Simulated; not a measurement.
# ReO4H4, a composed functional: a self-consistent calculation at fixed positions

Program: an electronic-structure code (development build), plane waves with its own PAW datasets. The system is an isolated atom, molecule or cluster in a periodic box.

## Input

Lengths are in Å, energies in eV and positions fractional. Keys for the starting density, mixing and convergence are left out.

```yaml
crystal:
  lattice:
    - [10.954958, 0.0, 0.0]
    - [0.0, 12.060405, 0.0]
    - [0.0, 0.0, 11.563699]
  atoms:
    - { symbol: Re, position: [0.472150633, 0.476663837, 0.514651005], spin: 2 }
    - { symbol: O, position: [0.63810117, 0.4572293, 0.456129499] }
    - { symbol: H, position: [0.64736763, 0.420428684, 0.384400207] }
    - { symbol: O, position: [0.436562217, 0.63770798, 0.534866062] }
    - { symbol: H, position: [0.444332475, 0.679689622, 0.468354923] }
    - { symbol: O, position: [0.446929042, 0.40058544, 0.665931064] }
    - { symbol: H, position: [0.466891183, 0.320310378, 0.665509856] }
    - { symbol: O, position: [0.35263237, 0.4103887, 0.406513005] }
    - { symbol: H, position: [0.390622234, 0.380942783, 0.334068936] }
kpoints:
  mp_grid: { grid: [1, 1, 1], shift: [0, 0, 0] }
magnetization:
  spin_polarized: true
scf:
  occupations: { method: fermi_dirac }
hamiltonian:
  pseudopotentials: { kind: paw }
  xc:
    exchange: hjs_pbesol
    correlation: pbesol
    exx: { coeff: 0.203, omega: 0.251 }
total_charge: -1
basis:
  ecutwfc: 420
```

## Result

- Free energy: -13074.0013 eV per cell, -1452.6668 eV per atom (its zero depends on the PAW datasets)
- Valence electrons: 44
- k-points at the start of the run: 1
- Spin: collinear
- Total spin moment of the cell: about 1.6 μB

Electrons near each atom are the smooth valence density's integral over a sphere (radii in Å: Re 1.40, O 0.95, H 0.66). The spheres may overlap, only waves up to 11 Å⁻¹ are summed, and the values aren't ionic charges. The spin moments are the program's own, from other spheres that don't overlap.

| Atom | Electrons | Spin moment, μB |
|---|---|---|
| Re 1 | 13.85 | 0.65 |
| O 2 | 5.87 | 0.01 |
| H 3 | 1.11 | 0.00 |
| O 4 | 5.87 | 0.02 |
| H 5 | 1.18 | 0.00 |
| O 6 | 5.80 | 0.03 |
| H 7 | 0.99 | 0.00 |
| O 8 | 5.80 | 0.02 |
| H 9 | 0.98 | 0.00 |

Long-wave Fourier components of the smooth valence density, as its integral over the cell times exp(-iG·r), in electrons:

| h k l | d, Å | Re | Im |
|---|---|---|---|
| 0 1 0 | 12.060 | -36.2 | -6.91 |
| 0 0 1 | 11.564 | -36.5 | 2.14 |
| 1 0 0 | 10.955 | -35.6 | -7.40 |
| 0 1 1 | 8.347 | 30.8 | 2.48 |
| 0 1 -1 | 8.347 | 30.8 | 4.87 |
| 1 1 0 | 8.109 | 28.5 | 9.71 |
| 1 -1 0 | 8.109 | 30.6 | 0.46 |
| 1 0 1 | 7.953 | 30.9 | 1.30 |
| 1 0 -1 | 7.953 | 28.7 | 9.31 |
| 1 1 1 | 6.639 | -27.0 | -2.30 |
| 1 1 -1 | 6.639 | -23.3 | -8.68 |
| 1 -1 1 | 6.639 | -25.0 | 0.93 |
| 1 -1 -1 | 6.639 | -25.0 | -3.83 |
| 0 2 0 | 6.030 | 19.8 | 13.0 |

This state isn't known to be the ground state.
